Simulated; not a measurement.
# S5Pb5, a composed functional: a self-consistent calculation at fixed positions

Program: an electronic-structure code (development build), plane waves with its own PAW datasets. The cell is a known structure type with other elements put in, then strained and with its atoms displaced. It was generated, and needn't be a real material.

## Input

Lengths are in Å, energies in eV and positions fractional. Keys for the starting density, mixing and convergence are left out.

```yaml
crystal:
  lattice:
    - [0.035018, 5.006445, -0.100205]
    - [6.278936, -2.545417, 4.149407]
    - [6.255153, 2.629775, -4.066163]
  atoms:
    - { symbol: S, position: [0.02346, 0.009868, 0.98969] }
    - { symbol: S, position: [0.002755, 0.263797, 0.233675] }
    - { symbol: S, position: [0.9788, 0.731999, 0.754413] }
    - { symbol: S, position: [0.343466, 0.440082, 0.769766] }
    - { symbol: S, position: [0.679907, 0.569454, 0.207847] }
    - { symbol: Pb, position: [0.975013, 0.48548, 0.517491] }
    - { symbol: Pb, position: [0.698999, 0.866555, 0.447831] }
    - { symbol: Pb, position: [0.281861, 0.147281, 0.5547] }
    - { symbol: Pb, position: [0.380222, 0.771974, 0.990336] }
    - { symbol: Pb, position: [0.60743, 0.220638, 0.005971] }
kpoints:
  mp_grid: { grid: [4, 3, 3], shift: [0.5, 0.0, 0.5] }
magnetization:
  spin_polarized: false
scf:
  occupations: { method: fermi_dirac, width: 0.0976 }
  lower_state_search: "off"
hamiltonian:
  pseudopotentials: { kind: paw }
  xc: { exchange: { rpw86: 0.59, b88: 0.41 }, correlation: lda }
basis:
  ecutwfc: 420
```

## Result

- Free energy: -64997.7592 eV per cell, -6499.7759 eV per atom (its zero depends on the PAW datasets)
- Energy extrapolated to zero smearing: -64997.6678 eV per cell
- Valence electrons: 100
- k-points at the start of the run: 18
- Spin: not polarised

Electrons near each atom are the smooth valence density's integral over a sphere (radii in Å: S 1.32, Pb 1.40). The spheres may overlap, only waves up to 11 Å⁻¹ are summed, and the values aren't ionic charges.

| Atom | Electrons |
|---|---|
| S 1 | 5.26 |
| S 2 | 5.22 |
| S 3 | 5.21 |
| S 4 | 5.21 |
| S 5 | 5.17 |
| Pb 6 | 11.91 |
| Pb 7 | 11.89 |
| Pb 8 | 11.90 |
| Pb 9 | 11.86 |
| Pb 10 | 11.87 |

Long-wave Fourier components of the smooth valence density, as its integral over the cell times exp(-iG·r), in electrons:

| h k l | d, Å | Re | Im |
|---|---|---|---|
| 0 1 0 | 6.853 | 1.65 | -1.73 |
| 0 0 1 | 6.764 | -2.80 | 2.27 |
| 0 1 1 | 6.266 | 3.33 | -0.10 |
| 1 0 1 | 4.669 | -2.67 | -1.02 |
| 1 -1 0 | 4.624 | -3.04 | -0.36 |
| 1 -1 1 | 4.338 | -2.73 | -0.94 |
| 1 0 0 | 4.182 | -1.96 | 0.83 |
| 0 1 -1 | 4.055 | 4.44 | 2.26 |
| 0 2 1 | 3.736 | -16.9 | -2.70 |
| 0 1 2 | 3.692 | 3.19 | 2.22 |
| 1 0 2 | 3.574 | -15.3 | -2.54 |
| 1 -2 0 | 3.559 | 24.7 | 2.02 |
| 1 1 1 | 3.510 | 25.6 | 1.07 |
| 1 -1 -1 | 3.448 | -16.4 | -1.22 |

This state isn't known to be the ground state.
